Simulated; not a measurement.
# Bi4La2Au2, r2SCAN: a self-consistent calculation at fixed positions

Program: an electronic-structure code (development build), plane waves with its own PAW datasets. The cell is a known structure type with other elements put in, at an estimated volume. It was generated, and needn't be a real material.

## Input

Lengths are in Å, energies in eV and positions fractional. Keys for the starting density, mixing and convergence are left out.

```yaml
crystal:
  lattice:
    - [4.691159, 0.0, 0.0]
    - [0.0, 4.691159, 0.0]
    - [0.0, 0.0, 10.050008]
  atoms:
    - { symbol: Bi, position: [0.25, 0.25, 0.8174] }
    - { symbol: Bi, position: [0.75, 0.75, 0.1826] }
    - { symbol: La, position: [0.75, 0.75, 0.7617] }
    - { symbol: La, position: [0.25, 0.25, 0.2383] }
    - { symbol: Bi, position: [0.75, 0.25, 0.5] }
    - { symbol: Bi, position: [0.25, 0.75, 0.5] }
    - { symbol: Au, position: [0.75, 0.25, 0.0] }
    - { symbol: Au, position: [0.25, 0.75, 0.0] }
kpoints:
  mp_grid: { grid: [4, 4, 2], shift: [0.0, 0.0, 0.5] }
magnetization:
  spin_polarized: false
scf:
  occupations: { method: fermi_dirac }
  lower_state_search: "off"
hamiltonian:
  pseudopotentials: { kind: paw }
  xc: r2scan
basis:
  ecutwfc: 500
```

## Result

- Free energy: -88506.3923 eV per cell, -11063.2990 eV per atom (its zero depends on the PAW datasets)
- Energy extrapolated to zero smearing: -88506.3367 eV per cell
- Valence electrons: 120
- k-points at the start of the run: 6
- Spin: not polarised

Electrons near each atom are the smooth valence density's integral over a sphere (radii in Å: Bi 1.40, La 1.40, Au 1.40). The spheres may overlap, only waves up to 11 Å⁻¹ are summed, and the values aren't ionic charges.

| Atom | Electrons |
|---|---|
| Bi 1 | 12.93 |
| Bi 2 | 12.93 |
| La 3 | 8.17 |
| La 4 | 8.17 |
| Bi 5 | 12.87 |
| Bi 6 | 12.87 |
| Au 7 | 17.87 |
| Au 8 | 17.87 |

Long-wave Fourier components of the smooth valence density, as its integral over the cell times exp(-iG·r), in electrons:

| h k l | d, Å | Re | Im |
|---|---|---|---|
| 0 0 1 | 10.050 | 21.2 | 0.00 |
| 0 0 2 | 5.025 | 25.2 | 0.00 |
| 0 1 1 | 4.251 | 6.86 | 0.00 |
| 0 1 -1 | 4.251 | -6.86 | 0.00 |
| 1 0 1 | 4.251 | 6.86 | 0.00 |
| 1 0 -1 | 4.251 | -6.86 | 0.00 |
| 0 1 2 | 3.429 | 12.1 | 0.00 |
| 0 1 -2 | 3.429 | -12.1 | 0.00 |
| 1 0 2 | 3.429 | 12.1 | 0.00 |
| 1 0 -2 | 3.429 | -12.1 | 0.00 |
| 0 0 3 | 3.350 | -10.9 | 0.00 |
| 1 1 0 | 3.317 | 16.4 | 0.00 |
| 1 -1 0 | 3.317 | -16.4 | 0.00 |
| 1 1 1 | 3.150 | 0.40 | 0.00 |

This state isn't known to be the ground state.
